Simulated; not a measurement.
# ScPd, a composed functional: a self-consistent calculation at fixed positions

Program: an electronic-structure code (development build), plane waves with its own PAW datasets. The system is an isolated atom, molecule or cluster in a periodic box.

## Input

Lengths are in Å, energies in eV and positions fractional. Keys for the starting density, mixing and convergence are left out.

```yaml
crystal:
  lattice:
    - [14.548548, 0.0, 0.0]
    - [0.0, 13.243407, 0.0]
    - [0.0, 0.0, 10.78113]
  atoms:
    - { symbol: Sc, position: [0.960734, 0.874494, 0.657115] }
    - { symbol: Pd, position: [0.158208, 0.033159, 0.737771] }
kpoints:
  mp_grid: { grid: [1, 1, 1], shift: [0.0, 0.0, 0.0] }
magnetization:
  spin_polarized: false
scf:
  occupations: { method: fermi_dirac }
  lower_state_search: "off"
hamiltonian:
  pseudopotentials: { kind: paw }
  xc: { exchange: { rpbe: 0.5, slater: 0.5 }, correlation: pbe }
basis:
  ecutwfc: 420
```

## Result

- Free energy: -8981.6875 eV per cell, -4490.8437 eV per atom (its zero depends on the PAW datasets)
- Energy extrapolated to zero smearing: -8981.5162 eV per cell
- Valence electrons: 29
- k-points at the start of the run: 1
- Spin: not polarised

Electrons near each atom are the smooth valence density's integral over a sphere (radii in Å: Sc 1.40, Pd 1.40). The spheres may overlap, only waves up to 11 Å⁻¹ are summed, and the values aren't ionic charges.

| Atom | Electrons |
|---|---|
| Sc 1 | 9.17 |
| Pd 2 | 16.94 |

Long-wave Fourier components of the smooth valence density, as its integral over the cell times exp(-iG·r), in electrons:

| h k l | d, Å | Re | Im |
|---|---|---|---|
| 1 0 0 | 14.549 | 19.9 | -12.3 |
| 0 1 0 | 13.243 | 24.7 | 3.74 |
| 0 0 1 | 10.781 | -6.96 | 25.9 |
| 1 1 0 | 9.793 | 11.5 | -7.52 |
| 1 -1 0 | 9.793 | 20.9 | -17.4 |
| 1 0 1 | 8.662 | 6.29 | 17.2 |
| 1 0 -1 | 8.662 | -18.3 | -17.5 |
| 0 1 1 | 8.361 | -7.43 | 18.9 |
| 0 1 -1 | 8.361 | -2.79 | -25.9 |
| 2 0 0 | 7.274 | 1.74 | -10.9 |
| 1 1 1 | 7.249 | 5.52 | 6.92 |
| 1 1 -1 | 7.249 | -11.9 | -13.4 |
| 1 -1 1 | 7.249 | 10.5 | 22.2 |
| 1 -1 -1 | 7.249 | -21.3 | -15.0 |

This state isn't known to be the ground state.
